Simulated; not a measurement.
# Cu5Y, a composed functional: a self-consistent calculation at fixed positions

Program: an electronic-structure code (development build), plane waves with its own PAW datasets. The cell is strained, with displaced atoms. It was generated, and needn't be a real material.

## Input

Lengths are in Å, energies in eV and positions fractional. Keys for the starting density, mixing and convergence are left out.

```yaml
crystal:
  lattice:
    - [2.560122, 4.411654, 0.024911]
    - [-2.562975, 4.413301, 0.059435]
    - [-0.028518, 0.040226, 4.220244]
  atoms:
    - { symbol: Cu, position: [0.338616, 0.322618, 0.000291] }
    - { symbol: Cu, position: [0.689715, 0.663825, 0.991702] }
    - { symbol: Cu, position: [0.50391, 0.510588, 0.503795] }
    - { symbol: Cu, position: [0.495514, 0.989298, 0.498756] }
    - { symbol: Cu, position: [0.007416, 0.50639, 0.492933] }
    - { symbol: "Y", position: [0.003355, 0.999683, 0.014994] }
kpoints:
  mp_grid: { grid: [2, 2, 3], shift: [0, 0, 0] }
magnetization:
  spin_polarized: false
scf:
  occupations: { method: gaussian, width: 0.1495 }
hamiltonian:
  pseudopotentials: { kind: paw }
  xc: { preset: r2scan0, exx: 0.05 }
basis:
  ecutwfc: 500
```

## Result

The hybrid ran on the mesh above. Its free energy and density were then corrected to a 4×4×4 mesh, by adding the change that an r2SCAN run showed between the two meshes.

- Free energy: -37014.2637 eV per cell, -6169.0440 eV per atom (its zero depends on the PAW datasets)
- Valence electrons: 106
- k-points at the start of the run: 8
- Spin: not polarised

Electrons near each atom are the smooth valence density's integral over a sphere (radii in Å: Cu 1.40, Y 1.40). The spheres may overlap, only waves up to 11 Å⁻¹ are summed, and the values aren't ionic charges.

| Atom | Electrons |
|---|---|
| Cu 1 | 18.63 |
| Cu 2 | 18.67 |
| Cu 3 | 18.65 |
| Cu 4 | 18.68 |
| Cu 5 | 18.69 |
| Y 6 | 8.73 |

Long-wave Fourier components of the smooth valence density, as its integral over the cell times exp(-iG·r), in electrons:

| h k l | d, Å | Re | Im |
|---|---|---|---|
| 0 1 0 | 4.431 | -25.3 | 2.25 |
| 1 0 0 | 4.429 | -24.3 | 0.33 |
| 1 1 0 | 4.412 | -28.2 | -0.93 |
| 0 0 1 | 4.219 | -9.34 | -0.31 |
| 0 1 1 | 3.089 | 5.28 | -3.89 |
| 1 1 1 | 3.079 | 3.95 | 2.35 |
| 1 0 -1 | 3.058 | 7.59 | 3.46 |
| 1 0 1 | 3.052 | 6.00 | 0.14 |
| 0 1 -1 | 3.024 | 6.51 | -2.49 |
| 1 1 -1 | 3.021 | 2.46 | 1.98 |
| 1 -1 0 | 2.561 | 17.4 | -2.46 |
| 1 2 0 | 2.551 | 17.7 | -1.94 |
| 2 1 0 | 2.550 | 17.2 | 1.22 |
| 0 2 0 | 2.216 | 26.7 | -2.09 |

This state isn't known to be the ground state.
